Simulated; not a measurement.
# Pt4Gd2Sn2, PBE: a self-consistent calculation at fixed positions

Program: an electronic-structure code (development build), plane waves with its own PAW datasets. The cell is a slab in vacuum. It was generated, and needn't be a real material.

## Input

Lengths are in Å, energies in eV and positions fractional. Keys for the starting density, mixing and convergence are left out.

```yaml
crystal:
  lattice:
    - [9.229133, 0.0, 0.0]
    - [-0.006952, -4.616343, 0.0]
    - [0.0, 0.0, 13.233161]
  atoms:
    - { symbol: Pt, position: [0.595619, 0.742331, 0.250153] }
    - { symbol: Pt, position: [0.055353, 0.774344, 0.055856] }
    - { symbol: Pt, position: [0.9115, 0.72327, 0.24873] }
    - { symbol: Pt, position: [0.425138, 0.722741, 0.058013] }
    - { symbol: Gd, position: [0.246793, 0.742993, 0.264061] }
    - { symbol: Gd, position: [0.707012, 0.682409, 0.050214] }
    - { symbol: Sn, position: [0.003967, 0.25722, 0.144826] }
    - { symbol: Sn, position: [0.503908, 0.280354, 0.162955] }
kpoints:
  mp_grid: { grid: [2, 4, 1], shift: [0.0, 0.5, 0.0] }
magnetization:
  spin_polarized: false
scf:
  occupations: { method: fermi_dirac }
  lower_state_search: "off"
hamiltonian:
  pseudopotentials: { kind: paw }
  xc: pbe
basis:
  ecutwfc: 420
```

## Result

- Free energy: -80789.2448 eV per cell, -10098.6556 eV per atom (its zero depends on the PAW datasets)
- Energy extrapolated to zero smearing: -80788.2606 eV per cell
- Valence electrons: 136
- k-points at the start of the run: 4
- Spin: not polarised

Electrons near each atom are the smooth valence density's integral over a sphere (radii in Å: Pt 1.40, Gd 1.40, Sn 1.40). The spheres may overlap, only waves up to 11 Å⁻¹ are summed, and the values aren't ionic charges.

| Atom | Electrons |
|---|---|
| Pt 1 | 16.90 |
| Pt 2 | 16.87 |
| Pt 3 | 16.80 |
| Pt 4 | 16.93 |
| Gd 5 | 15.75 |
| Gd 6 | 15.93 |
| Sn 7 | 12.26 |
| Sn 8 | 12.34 |

Long-wave Fourier components of the smooth valence density, as the integral over the cell of the density times exp(-iG·r), in electrons:

| h k l | d, Å | Re | Im |
|---|---|---|---|
| 0 0 1 | 13.233 | 63.3 | -92.2 |
| 1 0 0 | 9.229 | -2.85 | 4.53 |
| 1 0 1 | 7.570 | 0.55 | 4.90 |
| 1 0 -1 | 7.570 | -4.55 | 2.16 |
| 0 0 2 | 6.617 | -19.4 | -50.8 |
| 1 0 2 | 5.377 | 2.45 | 1.11 |
| 1 0 -2 | 5.377 | -3.63 | -1.10 |
| 0 1 0 | 4.616 | -12.3 | 62.1 |
| 2 0 0 | 4.615 | 27.4 | -6.81 |
| 0 0 3 | 4.411 | 4.26 | 0.52 |
| 0 1 1 | 4.359 | 31.0 | 32.5 |
| 0 1 -1 | 4.359 | -44.6 | 17.2 |
| 2 0 1 | 4.357 | 16.9 | -23.1 |
| 2 0 -1 | 4.357 | 23.2 | 13.5 |

This state isn't known to be the ground state. Spin polarisation was switched off, and a magnetic state may lie much lower.
